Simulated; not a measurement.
# Cu2CaS2, ωPBEh: a self-consistent calculation at fixed positions

Program: an electronic-structure code (development build), plane waves with its own PAW datasets. The cell matches entry 4001658 of the Crystallography Open Database, at 0.978 times its volume per atom.

## Input

Lengths are in Å, energies in eV and positions fractional. Keys for the starting density, mixing and convergence are left out.

```yaml
crystal:
  lattice:
    - [1.955469, 3.386971, 0.0]
    - [-1.955469, 3.386971, 0.0]
    - [0.0, 0.0, 6.474884]
  atoms:
    - { symbol: Cu, position: [0.3333, 0.3334, 0.37649], spin: 1.0 }
    - { symbol: Cu, position: [0.6667, 0.6666, 0.62351], spin: 1.0 }
    - { symbol: Ca, position: [0.0, 0.0, 0.0] }
    - { symbol: S, position: [0.3333, 0.3334, 0.7463] }
    - { symbol: S, position: [0.6667, 0.6666, 0.2537] }
kpoints:
  mp_grid: { grid: [3, 3, 2], shift: [0, 0, 0] }
magnetization:
  spin_polarized: true
scf:
  occupations: { method: fermi_dirac }
hamiltonian:
  pseudopotentials: { kind: paw }
  xc: wpbeh
basis:
  ecutwfc: 420
```

## Result

The hybrid ran on the mesh above. Its free energy and density were then corrected to a 5×5×3 mesh, by adding the change that a PBE run showed between the two meshes.

- Free energy: -16879.4199 eV per cell, -3375.8840 eV per atom (its zero depends on the PAW datasets)
- Valence electrons: 60
- k-points at the start of the run: 8
- Spin: collinear, with every site's spin moment under 0.01 μB

Electrons near each atom are the smooth valence density's integral over a sphere (radii in Å: Cu 1.40, Ca 1.40, S 1.32). The spheres may overlap, only waves up to 11 Å⁻¹ are summed, and the values aren't ionic charges.

| Atom | Electrons |
|---|---|
| Cu 1 | 18.67 |
| Cu 2 | 18.67 |
| Ca 3 | 8.45 |
| S 4 | 5.54 |
| S 5 | 5.54 |

Long-wave Fourier components of the smooth valence density, as its integral over the cell times exp(-iG·r), in electrons:

| h k l | d, Å | Re | Im |
|---|---|---|---|
| 0 0 1 | 6.475 | -17.2 | 0.00 |
| 0 1 0 | 3.387 | -12.4 | 0.00 |
| 1 0 0 | 3.387 | -12.4 | 0.00 |
| 1 1 0 | 3.387 | -12.4 | 0.00 |
| 0 0 2 | 3.237 | 0.49 | 0.00 |
| 0 1 1 | 3.001 | 2.92 | 0.00 |
| 0 1 -1 | 3.001 | 29.2 | 0.00 |
| 1 0 1 | 3.001 | 2.91 | 0.00 |
| 1 0 -1 | 3.001 | 29.2 | 0.00 |
| 1 1 1 | 3.001 | 29.2 | 0.00 |
| 1 1 -1 | 3.001 | 2.91 | 0.00 |
| 0 1 2 | 2.340 | 27.8 | 0.00 |
| 0 1 -2 | 2.340 | -16.5 | 0.00 |
| 1 0 2 | 2.340 | 27.8 | 0.00 |

This state isn't known to be the ground state.
